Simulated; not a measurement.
# Mg16O16, PBE +U: a self-consistent calculation at fixed positions

Program: an electronic-structure code (development build), plane waves with its own PAW datasets. The cell is a crystal's, with a point defect. It was generated, and needn't be a real material.

## Input

Lengths are in Å, energies in eV and positions fractional. Keys for the starting density, mixing and convergence are left out.

```yaml
crystal:
  lattice:
    - [-4.26460742, 4.26460742, 4.26460742]
    - [4.26460742, -4.26460742, 4.26460742]
    - [4.26460742, 4.26460742, -4.26460742]
  atoms:
    - { symbol: Mg, position: [0.988485049, 0.988485049, 0.0] }
    - { symbol: Mg, position: [0.988485049, 0.25, 0.738485049] }
    - { symbol: Mg, position: [0.0, 0.5, 0.5] }
    - { symbol: Mg, position: [0.0, 0.75, 0.25] }
    - { symbol: Mg, position: [0.25, 0.988485049, 0.738485049] }
    - { symbol: Mg, position: [0.25, 0.25, 0.5] }
    - { symbol: Mg, position: [0.25, 0.511514951, 0.261514951] }
    - { symbol: Mg, position: [0.25, 0.75, 0.0] }
    - { symbol: Mg, position: [0.5, 0.0, 0.5] }
    - { symbol: Mg, position: [0.511514951, 0.25, 0.261514951] }
    - { symbol: Mg, position: [0.511514951, 0.511514951, 0.0] }
    - { symbol: Mg, position: [0.5, 0.75, 0.75] }
    - { symbol: Mg, position: [0.75, 0.0, 0.25] }
    - { symbol: Mg, position: [0.75, 0.25, 0.0] }
    - { symbol: Mg, position: [0.75, 0.5, 0.75] }
    - { symbol: Mg, position: [0.75, 0.75, 0.5] }
    - { symbol: O, position: [0.5, 0.5, 0.5] }
    - { symbol: O, position: [0.5, 0.75, 0.25] }
    - { symbol: O, position: [0.5, 0.0, 0.0] }
    - { symbol: O, position: [0.5, 0.25, 0.75] }
    - { symbol: O, position: [0.75, 0.5, 0.25] }
    - { symbol: O, position: [0.75, 0.75, 0.0] }
    - { symbol: O, position: [0.75, 0.0, 0.75] }
    - { symbol: O, position: [0.75, 0.25, 0.5] }
    - { symbol: O, position: [0.0, 0.5, 0.0] }
    - { symbol: O, position: [0.0, 0.75, 0.75] }
    - { symbol: O, position: [0.0, 0.0, 0.5] }
    - { symbol: O, position: [0.0, 0.25, 0.25] }
    - { symbol: O, position: [0.25, 0.5, 0.75] }
    - { symbol: O, position: [0.25, 0.75, 0.5] }
    - { symbol: O, position: [0.25, 0.0, 0.25] }
    - { symbol: O, position: [0.25, 0.25, 0.0], spin: 1.0 }
kpoints:
  mp_grid: { grid: [3, 3, 3], shift: [0.5, 0.5, 0.5] }
magnetization:
  spin_polarized: true
scf:
  occupations: { method: gaussian, width: 0.0312 }
hamiltonian:
  pseudopotentials: { kind: paw }
  xc: pbe
  hubbard:
    projectors: all-electron-ortho-atomic
    sites: [{ species: O, l: p, u_eff: 5.37 }]
basis:
  ecutwfc: 420
total_charge: 1
```

## Result

- Free energy: -39894.5000 eV per cell, -1246.7031 eV per atom (its zero depends on the PAW datasets)
- Energy extrapolated to zero smearing: -39894.5000 eV per cell
- Valence electrons: 255
- k-points at the start of the run: 14 (the crystal's symmetry wasn't imposed)
- Spin: collinear

Electrons near each atom are the smooth valence density's integral over a sphere (radii in Å: Mg 1.40, O 0.95). The spheres may overlap, only waves up to 11 Å⁻¹ are summed, and the values aren't ionic charges. The spin moments are the program's own, from other spheres that don't overlap.

| Atom | Electrons | Spin moment, μB |
|---|---|---|
| Mg 1 | 9.51 | 0.00 |
| Mg 2 | 9.54 | 0.00 |
| Mg 3 | 9.51 | 0.00 |
| Mg 4 | 9.52 | 0.00 |
| Mg 5 | 9.54 | 0.00 |
| Mg 6 | 9.52 | 0.00 |
| Mg 7 | 9.54 | 0.00 |
| Mg 8 | 9.52 | 0.00 |
| Mg 9 | 9.51 | 0.00 |
| Mg 10 | 9.54 | 0.00 |
| Mg 11 | 9.51 | 0.00 |
| Mg 12 | 9.52 | 0.00 |
| Mg 13 | 9.52 | 0.00 |
| Mg 14 | 9.52 | 0.00 |
| Mg 15 | 9.52 | 0.00 |
| Mg 16 | 9.52 | 0.00 |
| O 17 | 5.82 | 0.00 |
| O 18 | 5.82 | 0.02 |
| O 19 | 5.82 | 0.00 |
| O 20 | 5.82 | 0.02 |
| O 21 | 5.82 | 0.02 |
| O 22 | 5.85 | 0.00 |
| O 23 | 5.82 | 0.02 |
| O 24 | 5.85 | 0.00 |
| O 25 | 5.82 | 0.00 |
| O 26 | 5.82 | 0.02 |
| O 27 | 5.82 | 0.00 |
| O 28 | 5.82 | 0.02 |
| O 29 | 5.82 | 0.02 |
| O 30 | 5.85 | 0.00 |
| O 31 | 5.82 | 0.02 |
| O 32 | 5.52 | 0.77 |

Long-wave Fourier components of the smooth valence density, as its integral over the cell times exp(-iG·r), in electrons:

| h k l | d, Å | Re | Im |
|---|---|---|---|
| 0 0 1 | 6.031 | -2.83 | 0.00 |
| 0 1 0 | 6.031 | 0.00 | 2.81 |
| 0 1 -1 | 6.031 | 0.00 | 2.81 |
| 1 0 0 | 6.031 | 0.00 | 2.81 |
| 1 0 -1 | 6.031 | 0.00 | 2.81 |
| 1 -1 0 | 6.031 | -2.83 | 0.00 |
| 1 1 -1 | 4.265 | 0.05 | 0.00 |
| 1 -1 1 | 4.265 | -0.26 | 0.00 |
| 1 -1 -1 | 4.265 | -0.26 | 0.00 |
| 0 1 1 | 3.482 | 0.00 | 2.36 |
| 0 1 -2 | 3.482 | 0.00 | 2.36 |
| 0 2 -1 | 3.482 | 2.27 | 0.00 |
| 1 0 1 | 3.482 | 0.00 | 2.36 |
| 1 0 -2 | 3.482 | 0.00 | 2.36 |

This state isn't known to be the ground state.
